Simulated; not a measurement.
# Bi2LaNi2, PBE0: a self-consistent calculation at fixed positions

Program: an electronic-structure code (development build), plane waves with its own PAW datasets. The cell is a known structure type with other elements put in, at an estimated volume. It was generated, and needn't be a real material.

## Input

Lengths are in Å, energies in eV and positions fractional. Keys for the starting density, mixing and convergence are left out.

```yaml
crystal:
  lattice:
    - [0.0, 4.441598, 0.0]
    - [4.441598, 0.0, 0.0]
    - [2.220799, 2.220799, -5.036591]
  atoms:
    - { symbol: Bi, position: [0.375, 0.375, 0.25] }
    - { symbol: Bi, position: [0.625, 0.625, 0.75] }
    - { symbol: La, position: [0.0, 0.0, 0.0] }
    - { symbol: Ni, position: [0.75, 0.25, 0.5] }
    - { symbol: Ni, position: [0.25, 0.75, 0.5] }
kpoints:
  mp_grid: { grid: [3, 3, 2], shift: [0, 0, 0] }
magnetization:
  spin_polarized: false
scf:
  occupations: { method: fermi_dirac }
hamiltonian:
  pseudopotentials: { kind: paw }
  xc: pbe0
basis:
  ecutwfc: 420
```

## Result

The hybrid ran on the mesh above. Its free energy and density were then corrected to a 5×5×4 mesh, by adding the change that a PBE run showed between the two meshes.

- Free energy: -42724.4664 eV per cell, -8544.8933 eV per atom (its zero depends on the PAW datasets)
- Valence electrons: 77
- k-points at the start of the run: 8
- Spin: not polarised

Electrons near each atom are the smooth valence density's integral over a sphere (radii in Å: Bi 1.40, La 1.40, Ni 1.38). The spheres may overlap, only waves up to 11 Å⁻¹ are summed, and the values aren't ionic charges.

| Atom | Electrons |
|---|---|
| Bi 1 | 13.28 |
| Bi 2 | 13.28 |
| La 3 | 8.18 |
| Ni 4 | 17.90 |
| Ni 5 | 17.90 |

Long-wave Fourier components of the smooth valence density, as its integral over the cell times exp(-iG·r), in electrons:

| h k l | d, Å | Re | Im |
|---|---|---|---|
| 0 0 1 | 5.037 | -25.2 | 0.00 |
| 0 1 0 | 4.064 | -8.55 | 0.00 |
| 0 1 1 | 4.064 | -8.55 | 0.00 |
| 1 0 0 | 4.064 | -8.55 | 0.00 |
| 1 0 1 | 4.064 | -8.55 | 0.00 |
| 1 1 1 | 3.141 | -7.32 | 0.00 |
| 1 -1 0 | 3.141 | -7.33 | 0.00 |
| 0 1 2 | 2.679 | 12.9 | 0.00 |
| 0 1 -1 | 2.679 | 12.9 | 0.00 |
| 1 0 2 | 2.679 | 12.9 | 0.00 |
| 1 0 -1 | 2.679 | 12.9 | 0.00 |
| 1 1 0 | 2.665 | 28.9 | 0.00 |
| 1 1 2 | 2.665 | 28.9 | 0.00 |
| 1 -1 1 | 2.665 | 28.9 | 0.00 |

This state isn't known to be the ground state.
